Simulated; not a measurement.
# KCuGa3, LDA: a self-consistent calculation at fixed positions

Program: an electronic-structure code (development build), plane waves with its own PAW datasets. The cell is a known structure type with other elements put in, then strained and with its atoms displaced. It was generated, and needn't be a real material.

## Input

Lengths are in Å, energies in eV and positions fractional. Keys for the starting density, mixing and convergence are left out.

```yaml
crystal:
  lattice:
    - [-0.002346, 4.293313, -0.001829]
    - [4.30251, -0.002346, 0.004297]
    - [2.144728, 2.147762, -5.416055]
  atoms:
    - { symbol: K, position: [0.175118, 0.184845, 0.649635] }
    - { symbol: Cu, position: [0.532805, 0.559183, 0.0047] }
    - { symbol: Ga, position: [0.906473, 0.427579, 0.163974] }
    - { symbol: Ga, position: [0.40541, 0.854555, 0.251369] }
    - { symbol: Ga, position: [0.776512, 0.741379, 0.513241] }
kpoints:
  mp_grid: { grid: [5, 5, 4], shift: [0.0, 0.0, 0.0] }
magnetization:
  spin_polarized: false
scf:
  occupations: { method: fermi_dirac }
  lower_state_search: "off"
hamiltonian:
  pseudopotentials: { kind: paw }
  xc: lda
basis:
  ecutwfc: 420
```

## Result

- Free energy: -19172.3525 eV per cell, -3834.4705 eV per atom (its zero depends on the PAW datasets)
- Energy extrapolated to zero smearing: -19172.3126 eV per cell
- Valence electrons: 67
- k-points at the start of the run: 51
- Spin: not polarised

Electrons near each atom are the smooth valence density's integral over a sphere (radii in Å: K 1.40, Cu 1.40, Ga 1.40). The spheres may overlap, only waves up to 11 Å⁻¹ are summed, and the values aren't ionic charges.

| Atom | Electrons |
|---|---|
| K 1 | 7.94 |
| Cu 2 | 18.81 |
| Ga 3 | 12.17 |
| Ga 4 | 12.17 |
| Ga 5 | 12.03 |

Long-wave Fourier components of the smooth valence density, as its integral over the cell times exp(-iG·r), in electrons:

| h k l | d, Å | Re | Im |
|---|---|---|---|
| 0 0 1 | 5.417 | 7.49 | -14.9 |
| 0 1 0 | 4.002 | -16.2 | 14.2 |
| 0 1 1 | 3.996 | -12.6 | 0.57 |
| 1 0 1 | 3.993 | -11.9 | 3.54 |
| 1 0 0 | 3.990 | -11.3 | 7.92 |
| 1 -1 0 | 3.041 | 10.7 | 2.37 |
| 1 1 1 | 3.037 | 7.77 | -9.94 |
| 0 1 -1 | 2.769 | -24.2 | -6.31 |
| 1 0 2 | 2.765 | -7.13 | 7.28 |
| 0 1 2 | 2.764 | -21.4 | 15.9 |
| 1 0 -1 | 2.763 | -14.6 | -3.91 |
| 0 0 2 | 2.709 | 8.29 | -13.9 |
| 1 -1 1 | 2.654 | 0.14 | 22.4 |
| 1 1 0 | 2.650 | -4.53 | -25.7 |

This state isn't known to be the ground state.
